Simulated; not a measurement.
# SbMg2As2, a composed functional: a self-consistent calculation at fixed positions

Program: an electronic-structure code (development build), plane waves with its own PAW datasets. The cell is a known structure type with other elements put in, then strained and with its atoms displaced. It was generated, and needn't be a real material.

## Input

Lengths are in Å, energies in eV and positions fractional. Keys for the starting density, mixing and convergence are left out.

```yaml
crystal:
  lattice:
    - [2.093882, 3.634815, -0.015306]
    - [-2.139152, 3.660951, -0.017976]
    - [0.004387, -0.031568, 6.899513]
  atoms:
    - { symbol: Sb, position: [0.046359, 0.024594, 0.985047] }
    - { symbol: Mg, position: [0.331165, 0.347952, 0.621285] }
    - { symbol: Mg, position: [0.590148, 0.705015, 0.380139] }
    - { symbol: As, position: [0.287941, 0.419972, 0.251365] }
    - { symbol: As, position: [0.686026, 0.666086, 0.747616] }
kpoints:
  mp_grid: { grid: [5, 5, 3], shift: [0.0, 0.5, 0.0] }
magnetization:
  spin_polarized: false
scf:
  occupations: { method: fermi_dirac, width: 0.0809 }
  lower_state_search: "off"
hamiltonian:
  pseudopotentials: { kind: paw }
  xc: { exchange: r2scan, correlation: pbesol }
basis:
  ecutwfc: 500
```

## Result

- Free energy: -20105.9039 eV per cell, -4021.1808 eV per atom (its zero depends on the PAW datasets)
- Energy extrapolated to zero smearing: -20105.8662 eV per cell
- Valence electrons: 65
- k-points at the start of the run: 38
- Spin: not polarised

Electrons near each atom are the smooth valence density's integral over a sphere (radii in Å: Sb 1.40, Mg 1.40, As 1.40). The spheres may overlap, only waves up to 11 Å⁻¹ are summed, and the values aren't ionic charges.

| Atom | Electrons |
|---|---|
| Sb 1 | 12.91 |
| Mg 2 | 9.17 |
| Mg 3 | 9.21 |
| As 4 | 14.30 |
| As 5 | 14.32 |

Long-wave Fourier components of the smooth valence density, as its integral over the cell times exp(-iG·r), in electrons:

| h k l | d, Å | Re | Im |
|---|---|---|---|
| 0 0 1 | 6.899 | -0.39 | 1.27 |
| 0 1 0 | 3.681 | -12.3 | 3.90 |
| 1 1 0 | 3.648 | -6.02 | -2.90 |
| 1 0 0 | 3.642 | -7.63 | -6.05 |
| 0 0 2 | 3.450 | -11.5 | 1.69 |
| 0 1 -1 | 3.255 | 19.4 | -5.74 |
| 0 1 1 | 3.240 | 8.71 | 0.97 |
| 1 1 -1 | 3.237 | 2.47 | -0.05 |
| 1 0 -1 | 3.225 | 28.9 | -1.88 |
| 1 0 1 | 3.216 | 3.34 | 0.01 |
| 1 1 1 | 3.212 | 22.1 | -7.18 |
| 0 1 -2 | 2.524 | 30.3 | -7.71 |
| 1 1 -2 | 2.518 | 1.72 | -7.17 |
| 0 1 2 | 2.510 | 8.22 | -1.05 |

This state isn't known to be the ground state.
